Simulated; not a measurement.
# Pd8In7GaEu8, a composed functional: a self-consistent calculation at fixed positions

Program: an electronic-structure code (development build), plane waves with its own PAW datasets. The cell is a crystal's, with a point defect. It was generated, and needn't be a real material.

## Input

Lengths are in Å, energies in eV and positions fractional. Keys for the starting density, mixing and convergence are left out.

```yaml
crystal:
  lattice:
    - [7.200835, 0.031447, -0.06416]
    - [0.037565, 8.9126, -0.031211]
    - [-0.073217, -0.029816, 8.341886]
  atoms:
    - { symbol: Pd, position: [0.178231, 0.106779, 0.069262] }
    - { symbol: Pd, position: [0.129803, 0.647558, 0.078352] }
    - { symbol: Pd, position: [0.398929, 0.389896, 0.554798] }
    - { symbol: Pd, position: [0.341699, 0.873774, 0.569342] }
    - { symbol: Pd, position: [0.645285, 0.123533, 0.45312] }
    - { symbol: Pd, position: [0.634015, 0.626038, 0.408836] }
    - { symbol: Pd, position: [0.860993, 0.3911, 0.883266] }
    - { symbol: Pd, position: [0.83957, 0.878192, 0.964818] }
    - { symbol: In, position: [0.252837, 0.136279, 0.350643] }
    - { symbol: In, position: [0.280639, 0.66162, 0.369079] }
    - { symbol: In, position: [0.245588, 0.374633, 0.871702] }
    - { symbol: In, position: [0.210528, 0.844924, 0.87581] }
    - { symbol: In, position: [0.769208, 0.130943, 0.138462] }
    - { symbol: Ga, position: [0.770582, 0.616979, 0.150067] }
    - { symbol: In, position: [0.713374, 0.397431, 0.63431] }
    - { symbol: In, position: [0.753438, 0.86115, 0.63685] }
    - { symbol: Eu, position: [0.005864, 0.129079, 0.648639] }
    - { symbol: Eu, position: [0.004882, 0.610565, 0.689991] }
    - { symbol: Eu, position: [0.463351, 0.344044, 0.158342] }
    - { symbol: Eu, position: [0.485702, 0.854225, 0.173461] }
    - { symbol: Eu, position: [0.542942, 0.09187, 0.828174] }
    - { symbol: Eu, position: [0.542129, 0.63082, 0.814921] }
    - { symbol: Eu, position: [0.95615, 0.373219, 0.326086] }
    - { symbol: Eu, position: [0.987768, 0.841559, 0.303476] }
kpoints:
  mp_grid: { grid: [3, 2, 2], shift: [0.0, 0.0, 0.5] }
magnetization:
  spin_polarized: false
scf:
  occupations: { method: fermi_dirac }
  lower_state_search: "off"
hamiltonian:
  pseudopotentials: { kind: paw }
  xc: { exchange: { pbe: 0.69, slater: 0.31 }, correlation: pbe }
basis:
  ecutwfc: 420
```

## Result

- Free energy: -167255.7627 eV per cell, -6968.9901 eV per atom (its zero depends on the PAW datasets)
- Energy extrapolated to zero smearing: -167252.3627 eV per cell
- Valence electrons: 384
- k-points at the start of the run: 6
- Spin: not polarised

Electrons near each atom are the smooth valence density's integral over a sphere (radii in Å: Pd 1.40, In 1.40, Ga 1.40, Eu 1.40). The spheres may overlap, only waves up to 11 Å⁻¹ are summed, and the values aren't ionic charges.

| Atom | Electrons |
|---|---|
| Pd 1 | 17.31 |
| Pd 2 | 17.37 |
| Pd 3 | 17.31 |
| Pd 4 | 17.23 |
| Pd 5 | 17.18 |
| Pd 6 | 17.36 |
| Pd 7 | 17.40 |
| Pd 8 | 17.28 |
| In 9 | 11.75 |
| In 10 | 11.83 |
| In 11 | 11.60 |
| In 12 | 11.72 |
| In 13 | 11.66 |
| Ga 14 | 12.21 |
| In 15 | 12.09 |
| In 16 | 11.68 |
| Eu 17 | 14.76 |
| Eu 18 | 14.89 |
| Eu 19 | 14.82 |
| Eu 20 | 14.82 |
| Eu 21 | 14.76 |
| Eu 22 | 14.82 |
| Eu 23 | 14.78 |
| Eu 24 | 14.89 |

Long-wave Fourier components of the smooth valence density, as the integral over the cell of the density times exp(-iG·r), in electrons:

| h k l | d, Å | Re | Im |
|---|---|---|---|
| 0 1 0 | 8.912 | -2.19 | 12.5 |
| 0 0 1 | 8.341 | 0.28 | -4.16 |
| 1 0 0 | 7.200 | -3.31 | 9.40 |
| 0 1 -1 | 6.111 | 1.16 | 12.9 |
| 0 1 1 | 6.069 | 11.6 | 0.38 |
| 1 1 0 | 5.624 | 1.79 | -2.41 |
| 1 -1 0 | 5.577 | -2.58 | -14.0 |
| 1 0 -1 | 5.498 | 35.2 | -4.24 |
| 1 0 1 | 5.403 | 17.5 | -4.81 |
| 1 1 -1 | 4.703 | -15.5 | 8.95 |
| 1 -1 -1 | 4.656 | 7.37 | 3.57 |
| 1 1 1 | 4.624 | -12.7 | 10.8 |
| 1 -1 1 | 4.617 | -4.67 | -12.6 |
| 0 2 0 | 4.456 | -10.6 | -1.65 |

This state isn't known to be the ground state. Spin polarisation was switched off, and a magnetic state may lie much lower.
